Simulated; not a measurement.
# RbPt, PBE: a self-consistent calculation at fixed positions

Program: an electronic-structure code (development build), plane waves with its own PAW datasets. The cell is a known structure type with other elements put in, then strained and with its atoms displaced. It was generated, and needn't be a real material.

## Input

Lengths are in Å, energies in eV and positions fractional. Keys for the starting density, mixing and convergence are left out.

```yaml
crystal:
  lattice:
    - [-0.058078, 3.055514, 3.003724]
    - [3.007439, 0.005708, 2.939938]
    - [2.935429, 2.919718, 0.077718]
  atoms:
    - { symbol: Rb, position: [0.975629, 0.007523, 0.991799] }
    - { symbol: Pt, position: [0.49597, 0.520755, 0.484609] }
kpoints:
  mp_grid: { grid: [5, 5, 5], shift: [0.5, 0.5, 0.0] }
magnetization:
  spin_polarized: false
scf:
  occupations: { method: fermi_dirac }
  lower_state_search: "off"
hamiltonian:
  pseudopotentials: { kind: paw }
  xc: pbe
basis:
  ecutwfc: 420
```

## Result

- Free energy: -15787.8952 eV per cell, -7893.9476 eV per atom (its zero depends on the PAW datasets)
- Energy extrapolated to zero smearing: -15787.8666 eV per cell
- Valence electrons: 27
- k-points at the start of the run: 63
- Spin: not polarised

Electrons near each atom are the smooth valence density's integral over a sphere (radii in Å: Rb 1.40, Pt 1.40). The spheres may overlap, only waves up to 11 Å⁻¹ are summed, and the values aren't ionic charges.

| Atom | Electrons |
|---|---|
| Rb 1 | 7.62 |
| Pt 2 | 16.87 |

Long-wave Fourier components of the smooth valence density, as its integral over the cell times exp(-iG·r), in electrons:

| h k l | d, Å | Re | Im |
|---|---|---|---|
| 1 0 0 | 3.530 | -7.56 | 0.44 |
| 1 1 1 | 3.442 | -7.46 | 0.86 |
| 0 1 0 | 3.430 | -7.29 | 1.36 |
| 0 0 1 | 3.322 | -7.20 | -0.91 |
| 0 1 1 | 2.998 | 15.1 | -0.35 |
| 1 0 1 | 2.980 | 14.8 | 2.15 |
| 1 1 0 | 2.930 | 14.7 | -0.71 |
| 1 -1 0 | 2.161 | 9.45 | 1.58 |
| 2 1 1 | 2.141 | 9.33 | 0.79 |
| 1 2 1 | 2.102 | 9.04 | -0.75 |
| 1 0 -1 | 2.089 | 8.99 | -0.29 |
| 1 1 2 | 2.069 | 8.78 | 1.02 |
| 0 1 -1 | 2.041 | 8.45 | -1.70 |
| 2 0 1 | 1.841 | -4.14 | -0.32 |

This state isn't known to be the ground state.
